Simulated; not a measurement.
# K4O6Te2Ge, PBE: a self-consistent calculation at fixed positions

Program: an electronic-structure code (development build), plane waves with its own PAW datasets. The cell is a crystal's, with a point defect. It was generated, and needn't be a real material.

## Input

Lengths are in Å, energies in eV and positions fractional. Keys for the starting density, mixing and convergence are left out.

```yaml
crystal:
  lattice:
    - [3.225723, 5.614443, 0.009212]
    - [-3.244461, 5.625261, -0.02648]
    - [0.040183, -0.011225, 7.494692]
  atoms:
    - { symbol: K, position: [0.993461, 0.010356, 0.006117] }
    - { symbol: O, position: [0.274405, 0.119213, 0.259628] }
    - { symbol: O, position: [0.614389, 0.255793, 0.257458] }
    - { symbol: O, position: [0.106628, 0.630863, 0.254424] }
    - { symbol: O, position: [0.731675, 0.876666, 0.733193] }
    - { symbol: O, position: [0.380238, 0.738814, 0.74719] }
    - { symbol: O, position: [0.866971, 0.384383, 0.750824] }
    - { symbol: K, position: [0.341564, 0.33796, 0.611847] }
    - { symbol: K, position: [0.652601, 0.658334, 0.381109] }
    - { symbol: Te, position: [0.345051, 0.311281, 0.145796] }
    - { symbol: Te, position: [0.674329, 0.667334, 0.855336] }
    - { symbol: K, position: [0.998299, 0.01354, 0.512787] }
    - { symbol: Ge, position: [0.429276, 0.539591, 0.890261] }
kpoints:
  mp_grid: { grid: [3, 3, 3], shift: [0.0, 0.5, 0.0] }
magnetization:
  spin_polarized: false
scf:
  occupations: { method: fermi_dirac }
  lower_state_search: "off"
hamiltonian:
  pseudopotentials: { kind: paw }
  xc: pbe
total_charge: 1
basis:
  ecutwfc: 420
```

## Result

- Free energy: -27810.7889 eV per cell, -2139.2915 eV per atom (its zero depends on the PAW datasets)
- Energy extrapolated to zero smearing: -27810.7039 eV per cell
- Valence electrons: 117
- k-points at the start of the run: 14
- Spin: not polarised

Electrons near each atom are the smooth valence density's integral over a sphere (radii in Å: K 1.40, O 0.95, Te 1.40, Ge 1.40). The spheres may overlap, only waves up to 11 Å⁻¹ are summed, and the values aren't ionic charges.

| Atom | Electrons |
|---|---|
| K 1 | 7.84 |
| O 2 | 5.77 |
| O 3 | 5.72 |
| O 4 | 5.53 |
| O 5 | 5.67 |
| O 6 | 5.98 |
| O 7 | 5.73 |
| K 8 | 7.86 |
| K 9 | 7.80 |
| Te 10 | 15.13 |
| Te 11 | 15.37 |
| K 12 | 7.81 |
| Ge 13 | 14.50 |

Long-wave Fourier components of the smooth valence density, as its integral over the cell times exp(-iG·r), in electrons:

| h k l | d, Å | Re | Im |
|---|---|---|---|
| 0 0 1 | 7.494 | 14.2 | 7.92 |
| 1 1 0 | 5.620 | 4.90 | 1.92 |
| 0 1 0 | 5.615 | -17.0 | 1.40 |
| 1 0 0 | 5.599 | -19.6 | -3.57 |
| 0 1 -1 | 4.518 | 11.5 | 10.3 |
| 1 0 1 | 4.503 | -26.5 | -8.38 |
| 1 1 -1 | 4.503 | -12.8 | -6.53 |
| 1 1 1 | 4.490 | 23.1 | 9.51 |
| 0 1 1 | 4.470 | -32.1 | -6.39 |
| 1 0 -1 | 4.469 | 6.96 | 2.23 |
| 0 0 2 | 3.747 | -20.2 | 9.51 |
| 1 2 0 | 3.247 | 21.2 | 1.29 |
| 2 1 0 | 3.237 | 24.7 | -6.35 |
| 1 -1 0 | 3.235 | 39.0 | 3.56 |

This state isn't known to be the ground state.
